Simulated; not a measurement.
# CuNiSb2, r2SCANh: a self-consistent calculation at fixed positions

Program: an electronic-structure code (development build), plane waves with its own PAW datasets. The cell is strained, with displaced atoms. It was generated, and needn't be a real material.

## Input

Lengths are in Å, energies in eV and positions fractional. Keys for the starting density, mixing and convergence are left out.

```yaml
crystal:
  lattice:
    - [4.019133, -0.007083, -0.043918]
    - [-2.0157, 3.467973, 0.05791]
    - [-0.055705, 0.052654, 5.137548]
  atoms:
    - { symbol: Cu, position: [0.073377, 0.005524, 0.023052], spin: 1.0 }
    - { symbol: Ni, position: [0.958006, 0.01764, 0.492824], spin: 2.0 }
    - { symbol: Sb, position: [0.291616, 0.633452, 0.322098] }
    - { symbol: Sb, position: [0.605038, 0.377729, 0.678077] }
kpoints:
  mp_grid: { grid: [3, 3, 2], shift: [0, 0, 0] }
magnetization:
  spin_polarized: true
scf:
  occupations: { method: fermi_dirac }
hamiltonian:
  pseudopotentials: { kind: paw }
  xc: r2scanh
basis:
  ecutwfc: 500
```

## Result

The hybrid ran on the mesh above. Its free energy and density were then corrected to a 5×5×4 mesh, by adding the change that an r2SCAN run showed between the two meshes.

- Free energy: -25471.7704 eV per cell, -6367.9426 eV per atom (its zero depends on the PAW datasets)
- Valence electrons: 67
- k-points at the start of the run: 10
- Spin: collinear, with every site's spin moment under 0.01 μB

Electrons near each atom are the smooth valence density's integral over a sphere (radii in Å: Cu 1.40, Ni 1.38, Sb 1.40). The spheres may overlap, only waves up to 11 Å⁻¹ are summed, and the values aren't ionic charges.

| Atom | Electrons |
|---|---|
| Cu 1 | 18.55 |
| Ni 2 | 18.39 |
| Sb 3 | 13.45 |
| Sb 4 | 13.36 |

Long-wave Fourier components of the smooth valence density, as the integral over the cell of the density times exp(-iG·r), in electrons:

| h k l | d, Å | Re | Im |
|---|---|---|---|
| 0 0 1 | 5.136 | -9.81 | -3.22 |
| 1 -1 0 | 3.481 | 23.7 | -2.59 |
| 1 0 0 | 3.471 | 17.6 | -6.59 |
| 0 1 0 | 3.464 | 16.3 | -1.69 |
| 1 -1 -1 | 2.921 | -11.7 | -13.2 |
| 0 1 1 | 2.900 | 17.1 | -2.28 |
| 1 0 -1 | 2.887 | 16.6 | -1.96 |
| 1 0 1 | 2.865 | -9.28 | -15.0 |
| 0 1 -1 | 2.845 | -4.88 | 3.86 |
| 1 -1 1 | 2.843 | 15.2 | -7.38 |
| 0 0 2 | 2.568 | 15.9 | -2.73 |
| 1 -1 -2 | 2.096 | 32.7 | 5.39 |
| 0 1 2 | 2.083 | 20.3 | -3.95 |
| 1 0 -2 | 2.073 | 18.5 | -1.36 |

This state isn't known to be the ground state.
